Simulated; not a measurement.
# F6SnCu, PBE: a self-consistent calculation at fixed positions

Program: an electronic-structure code (development build), plane waves with its own PAW datasets. The cell is strained, with displaced atoms. It was generated, and needn't be a real material.

## Input

Lengths are in Å, energies in eV and positions fractional. Keys for the starting density, mixing and convergence are left out.

```yaml
crystal:
  lattice:
    - [3.03018, 1.433572, 4.302042]
    - [-2.452004, 4.675551, 0.007024]
    - [-2.649209, 1.572076, 4.347979]
  atoms:
    - { symbol: F, position: [0.732794, 0.238787, 0.169455] }
    - { symbol: F, position: [0.24947, 0.73096, 0.880622] }
    - { symbol: F, position: [0.727806, 0.643802, 0.519859] }
    - { symbol: F, position: [0.242193, 0.35428, 0.508484] }
    - { symbol: Sn, position: [0.461294, 0.465101, 0.017794] }
    - { symbol: Cu, position: [0.942748, 0.96795, 0.059864] }
    - { symbol: F, position: [0.256514, 0.105694, 0.111491] }
    - { symbol: F, position: [0.738431, 0.895825, 0.888895] }
kpoints:
  mp_grid: { grid: [4, 4, 5], shift: [0.5, 0.5, 0.5] }
magnetization:
  spin_polarized: false
scf:
  occupations: { method: fermi_dirac }
  lower_state_search: "off"
hamiltonian:
  pseudopotentials: { kind: paw }
  xc: pbe
total_charge: 2
basis:
  ecutwfc: 420
```

## Result

- Free energy: -17502.0389 eV per cell, -2187.7549 eV per atom (its zero depends on the PAW datasets)
- Energy extrapolated to zero smearing: -17501.8816 eV per cell
- Valence electrons: 73
- k-points at the start of the run: 40
- Spin: not polarised

Electrons near each atom are the smooth valence density's integral over a sphere (radii in Å: F 0.96, Sn 1.40, Cu 1.40). The spheres may overlap, only waves up to 11 Å⁻¹ are summed, and the values aren't ionic charges.

| Atom | Electrons |
|---|---|
| F 1 | 6.53 |
| F 2 | 6.59 |
| F 3 | 6.61 |
| F 4 | 6.49 |
| Sn 5 | 12.42 |
| Cu 6 | 18.42 |
| F 7 | 6.65 |
| F 8 | 6.51 |

Long-wave Fourier components of the smooth valence density, as its integral over the cell times exp(-iG·r), in electrons:

| h k l | d, Å | Re | Im |
|---|---|---|---|
| 1 0 0 | 4.639 | 3.28 | 3.07 |
| 0 1 1 | 4.411 | 5.71 | -3.91 |
| 0 1 0 | 4.362 | 7.81 | 0.93 |
| 1 0 1 | 4.331 | 7.02 | -2.69 |
| 0 0 1 | 3.944 | 28.3 | -6.88 |
| 1 -1 0 | 3.832 | 29.0 | 4.09 |
| 1 1 1 | 3.744 | 28.8 | 5.96 |
| 1 -1 -1 | 2.836 | 15.1 | 6.17 |
| 1 1 0 | 2.774 | 13.9 | 11.3 |
| 2 0 1 | 2.719 | 15.6 | 8.49 |
| 1 -1 1 | 2.669 | 4.80 | -2.24 |
| 1 1 2 | 2.660 | 1.52 | 0.07 |
| 0 2 1 | 2.639 | 13.0 | 2.27 |
| 1 0 -1 | 2.438 | 2.07 | 4.79 |

This state isn't known to be the ground state.
